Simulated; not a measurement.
# Ba2P2Ag2, BLYP: a self-consistent calculation at fixed positions

Program: an electronic-structure code (development build), plane waves with its own PAW datasets. The cell is strained, with displaced atoms. It was generated, and needn't be a real material.

## Input

Lengths are in Å, energies in eV and positions fractional. Keys for the starting density, mixing and convergence are left out.

```yaml
crystal:
  lattice:
    - [2.210074, 3.88494, 0.01791]
    - [-2.240482, 3.902497, -0.00656]
    - [0.048047, 0.012867, 8.846071]
  atoms:
    - { symbol: Ba, position: [0.988478, 0.001757, 0.996167] }
    - { symbol: Ba, position: [0.998926, 0.999488, 0.497314] }
    - { symbol: P, position: [0.320794, 0.344608, 0.251894] }
    - { symbol: P, position: [0.661648, 0.660236, 0.736251] }
    - { symbol: Ag, position: [0.33657, 0.341477, 0.75335] }
    - { symbol: Ag, position: [0.666222, 0.681164, 0.244792] }
kpoints:
  mp_grid: { grid: [5, 5, 2], shift: [0.5, 0.0, 0.0] }
magnetization:
  spin_polarized: false
scf:
  occupations: { method: fermi_dirac }
  lower_state_search: "off"
hamiltonian:
  pseudopotentials: { kind: paw }
  xc: blyp
basis:
  ecutwfc: 420
```

## Result

- Free energy: -28672.1289 eV per cell, -4778.6882 eV per atom (its zero depends on the PAW datasets)
- Energy extrapolated to zero smearing: -28672.1261 eV per cell
- Valence electrons: 68
- k-points at the start of the run: 26
- Spin: not polarised

Electrons near each atom are the smooth valence density's integral over a sphere (radii in Å: Ba 1.40, P 1.39, Ag 1.40). The spheres may overlap, only waves up to 11 Å⁻¹ are summed, and the values aren't ionic charges.

| Atom | Electrons |
|---|---|
| Ba 1 | 7.39 |
| Ba 2 | 7.40 |
| P 3 | 4.52 |
| P 4 | 4.52 |
| Ag 5 | 18.19 |
| Ag 6 | 18.19 |

Long-wave Fourier components of the smooth valence density, as the integral over the cell of the density times exp(-iG·r), in electrons:

| h k l | d, Å | Re | Im |
|---|---|---|---|
| 0 0 1 | 8.846 | 0.51 | 0.05 |
| 0 0 2 | 4.423 | -26.0 | -0.38 |
| 1 1 0 | 3.894 | -7.54 | 1.45 |
| 0 1 0 | 3.877 | -7.27 | 1.02 |
| 1 0 0 | 3.851 | -7.72 | 0.38 |
| 1 1 1 | 3.568 | -20.0 | 2.46 |
| 0 1 -1 | 3.562 | -20.5 | 1.59 |
| 1 1 -1 | 3.560 | 19.4 | -1.85 |
| 1 0 1 | 3.545 | 19.4 | -0.15 |
| 0 1 1 | 3.540 | 20.1 | -1.71 |
| 1 0 -1 | 3.517 | -19.9 | 0.69 |
| 0 0 3 | 2.949 | -1.57 | 0.09 |
| 0 1 -2 | 2.927 | 18.9 | -1.34 |
| 1 1 2 | 2.927 | 19.2 | -0.13 |

This state isn't known to be the ground state.
